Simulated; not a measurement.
# Te2Mn2O7F2, a composed functional: a self-consistent calculation at fixed positions

Program: an electronic-structure code (development build), plane waves with its own PAW datasets. The cell is a known structure type with other elements put in, at an estimated volume. It was generated, and needn't be a real material.

## Input

Lengths are in Å, energies in eV and positions fractional. Keys for the starting density, mixing and convergence are left out.

```yaml
crystal:
  lattice:
    - [4.88372836, 0.0, 0.0]
    - [-0.23465264, 5.10842762, 0.0]
    - [-0.20736365, -2.27134406, 6.8772234]
  atoms:
    - { symbol: Te, position: [0.28185, 0.69072, 0.17625] }
    - { symbol: Te, position: [0.71815, 0.30928, 0.82375] }
    - { symbol: Mn, position: [0.24744, 0.65149, 0.63469] }
    - { symbol: Mn, position: [0.75256, 0.34851, 0.36531] }
    - { symbol: O, position: [0.0771, 0.6035, 0.3735] }
    - { symbol: O, position: [0.9229, 0.3965, 0.6265] }
    - { symbol: O, position: [0.5139, 0.4005, 0.1472] }
    - { symbol: O, position: [0.4861, 0.5995, 0.8528] }
    - { symbol: O, position: [0.0, 0.5, 0.0] }
    - { symbol: O, position: [0.1536, 0.9444, 0.7641] }
    - { symbol: O, position: [0.8464, 0.0556, 0.2359] }
    - { symbol: F, position: [0.5746, 0.7462, 0.5158] }
    - { symbol: F, position: [0.4254, 0.2538, 0.4842] }
kpoints:
  mp_grid: { grid: [4, 4, 3], shift: [0.5, 0.0, 0.5] }
magnetization:
  spin_polarized: false
scf:
  occupations: { method: fermi_dirac }
  lower_state_search: "off"
hamiltonian:
  pseudopotentials: { kind: paw }
  xc:
    exchange: { pbe: { weight: 1.0, kappa: 0.568, mu: 0.2626 } }
    correlation: { pbe: { weight: 1.0, beta: 0.0422 } }
basis:
  ecutwfc: 420
```

## Result

- Free energy: -27479.7624 eV per cell, -2113.8279 eV per atom (its zero depends on the PAW datasets)
- Energy extrapolated to zero smearing: -27479.5710 eV per cell
- Valence electrons: 118
- k-points at the start of the run: 24
- Spin: not polarised

Electrons near each atom are the smooth valence density's integral over a sphere (radii in Å: Te 1.40, Mn 1.40, O 0.95, F 0.96). The spheres may overlap, only waves up to 11 Å⁻¹ are summed, and the values aren't ionic charges.

| Atom | Electrons |
|---|---|
| Te 1 | 14.61 |
| Te 2 | 14.61 |
| Mn 3 | 15.90 |
| Mn 4 | 15.90 |
| O 5 | 5.75 |
| O 6 | 5.75 |
| O 7 | 5.74 |
| O 8 | 5.74 |
| O 9 | 5.90 |
| O 10 | 5.64 |
| O 11 | 5.64 |
| F 12 | 6.69 |
| F 13 | 6.69 |

Long-wave Fourier components of the smooth valence density, as its integral over the cell times exp(-iG·r), in electrons:

| h k l | d, Å | Re | Im |
|---|---|---|---|
| 0 0 1 | 6.877 | -13.4 | 0.00 |
| 1 0 0 | 4.874 | -5.61 | 0.00 |
| 0 1 0 | 4.851 | -36.4 | 0.00 |
| 0 1 -1 | 4.722 | 2.43 | 0.00 |
| 1 0 -1 | 4.064 | -1.39 | 0.00 |
| 1 0 1 | 3.894 | 4.80 | 0.00 |
| 1 -1 0 | 3.542 | -34.9 | 0.00 |
| 0 1 1 | 3.483 | 0.75 | 0.00 |
| 0 0 2 | 3.439 | -11.0 | 0.00 |
| 1 -1 1 | 3.435 | 7.76 | 0.00 |
| 1 1 -1 | 3.350 | -3.99 | 0.00 |
| 0 1 -2 | 3.343 | -28.6 | 0.00 |
| 1 1 0 | 3.343 | 39.1 | 0.00 |
| 1 -1 -1 | 2.924 | 3.22 | 0.00 |

This state isn't known to be the ground state.
